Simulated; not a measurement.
# Al2S8F2, PBE: a self-consistent calculation at fixed positions

Program: an electronic-structure code (development build), plane waves with its own PAW datasets. The cell is a known structure type with other elements put in, at an estimated volume. It was generated, and needn't be a real material.

## Input

Lengths are in Å, energies in eV and positions fractional. Keys for the starting density, mixing and convergence are left out.

```yaml
crystal:
  lattice:
    - [5.460244, 0.0, 0.0]
    - [0.0, 5.518642, 0.0]
    - [0.0, 0.0, 8.808414]
  atoms:
    - { symbol: Al, position: [0.5, 0.0, 0.5] }
    - { symbol: S, position: [0.2, 0.26, 0.125] }
    - { symbol: S, position: [0.8, 0.74, 0.125] }
    - { symbol: S, position: [0.2, 0.74, 0.875] }
    - { symbol: S, position: [0.8, 0.26, 0.875] }
    - { symbol: Al, position: [0.0, 0.0, 0.0] }
    - { symbol: S, position: [0.74, 0.8, 0.63] }
    - { symbol: S, position: [0.26, 0.2, 0.63] }
    - { symbol: S, position: [0.74, 0.2, 0.37] }
    - { symbol: S, position: [0.26, 0.8, 0.37] }
    - { symbol: F, position: [0.0, 0.5, 0.0] }
    - { symbol: F, position: [0.0, 0.0, 0.5] }
kpoints:
  mp_grid: { grid: [4, 3, 2], shift: [0.5, 0.0, 0.5] }
magnetization:
  spin_polarized: false
scf:
  occupations: { method: fermi_dirac, width: 0.0515 }
  lower_state_search: "off"
hamiltonian:
  pseudopotentials: { kind: paw }
  xc: pbe
total_charge: -1
basis:
  ecutwfc: 420
```

## Result

- Free energy: -9892.7912 eV per cell, -824.3993 eV per atom (its zero depends on the PAW datasets)
- Energy extrapolated to zero smearing: -9892.7440 eV per cell
- Valence electrons: 69
- k-points at the start of the run: 4
- Spin: not polarised

Electrons near each atom are the smooth valence density's integral over a sphere (radii in Å: Al 1.40, S 1.32, F 0.96). The spheres may overlap, only waves up to 11 Å⁻¹ are summed, and the values aren't ionic charges.

| Atom | Electrons |
|---|---|
| Al 1 | 3.68 |
| S 2 | 5.25 |
| S 3 | 5.25 |
| S 4 | 5.25 |
| S 5 | 5.25 |
| Al 6 | 3.33 |
| S 7 | 5.23 |
| S 8 | 5.23 |
| S 9 | 5.23 |
| S 10 | 5.23 |
| F 11 | 6.64 |
| F 12 | 6.59 |

Long-wave Fourier components of the smooth valence density, as its integral over the cell times exp(-iG·r), in electrons:

| h k l | d, Å | Re | Im |
|---|---|---|---|
| 0 0 1 | 8.808 | 0.48 | 0.00 |
| 0 1 0 | 5.519 | 8.26 | 0.00 |
| 1 0 0 | 5.460 | 17.3 | 0.00 |
| 0 1 1 | 4.677 | -16.6 | 0.00 |
| 0 1 -1 | 4.677 | -16.6 | 0.00 |
| 1 0 1 | 4.641 | 7.29 | 0.00 |
| 1 0 -1 | 4.641 | 7.29 | 0.00 |
| 0 0 2 | 4.404 | 13.9 | 0.00 |
| 1 1 0 | 3.881 | -0.56 | 0.00 |
| 1 -1 0 | 3.881 | -0.56 | 0.00 |
| 1 1 1 | 3.552 | -9.24 | -0.28 |
| 1 1 -1 | 3.552 | -9.24 | 0.28 |
| 1 -1 1 | 3.552 | -9.24 | 0.28 |
| 1 -1 -1 | 3.552 | -9.24 | -0.28 |

This state isn't known to be the ground state.
